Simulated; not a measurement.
# Ge2K2Zn2, PBE0: a self-consistent calculation at fixed positions

Program: an electronic-structure code (development build), plane waves with its own PAW datasets. The cell is a known structure type with other elements put in, then strained and with its atoms displaced. It was generated, and needn't be a real material.

## Input

Lengths are in Å, energies in eV and positions fractional. Keys for the starting density, mixing and convergence are left out.

```yaml
crystal:
  lattice:
    - [4.494482, 0.024335, 0.00411]
    - [-2.226167, 3.849435, -0.005396]
    - [0.008903, -0.008358, 9.65082]
  atoms:
    - { symbol: Ge, position: [0.340547, 0.674011, 0.245069] }
    - { symbol: Ge, position: [0.685818, 0.353171, 0.7468] }
    - { symbol: K, position: [0.966466, 0.956928, 0.011543] }
    - { symbol: K, position: [0.953182, 0.98834, 0.50478] }
    - { symbol: Zn, position: [0.308453, 0.67733, 0.740452] }
    - { symbol: Zn, position: [0.642586, 0.297829, 0.247691] }
kpoints:
  mp_grid: { grid: [3, 3, 1], shift: [0, 0, 0] }
magnetization:
  spin_polarized: false
scf:
  occupations: { method: fermi_dirac, width: 0.0155 }
hamiltonian:
  pseudopotentials: { kind: paw }
  xc: pbe0
basis:
  ecutwfc: 420
```

## Result

The hybrid ran on the mesh above. Its free energy and density were then corrected to a 5×5×2 mesh, by adding the change that a PBE run showed between the two meshes.

- Free energy: -18306.8605 eV per cell, -3051.1434 eV per atom (its zero depends on the PAW datasets)
- Valence electrons: 70
- k-points at the start of the run: 5
- Spin: not polarised

Electrons near each atom are the smooth valence density's integral over a sphere (radii in Å: Ge 1.40, K 1.40, Zn 1.40). The spheres may overlap, only waves up to 11 Å⁻¹ are summed, and the values aren't ionic charges.

| Atom | Electrons |
|---|---|
| Ge 1 | 12.82 |
| Ge 2 | 12.80 |
| K 3 | 7.84 |
| K 4 | 7.84 |
| Zn 5 | 11.19 |
| Zn 6 | 11.20 |

Long-wave Fourier components of the smooth valence density, as its integral over the cell times exp(-iG·r), in electrons:

| h k l | d, Å | Re | Im |
|---|---|---|---|
| 0 0 1 | 9.651 | -0.40 | -0.38 |
| 0 0 2 | 4.825 | -30.7 | -4.16 |
| 1 0 0 | 3.903 | -7.73 | 2.46 |
| 1 -1 0 | 3.866 | -10.7 | 0.05 |
| 0 1 0 | 3.861 | -6.66 | 2.53 |
| 1 0 1 | 3.619 | -2.77 | 3.44 |
| 1 0 -1 | 3.617 | 3.03 | -4.10 |
| 1 -1 1 | 3.592 | 4.33 | -2.94 |
| 0 1 -1 | 3.587 | -0.96 | 4.05 |
| 1 -1 -1 | 3.586 | -3.60 | -0.38 |
| 0 1 1 | 3.583 | 0.91 | -2.12 |
| 0 0 3 | 3.217 | 0.76 | -0.54 |
| 1 0 2 | 3.036 | 26.5 | 2.99 |
| 1 0 -2 | 3.034 | 27.8 | 3.02 |

This state isn't known to be the ground state.
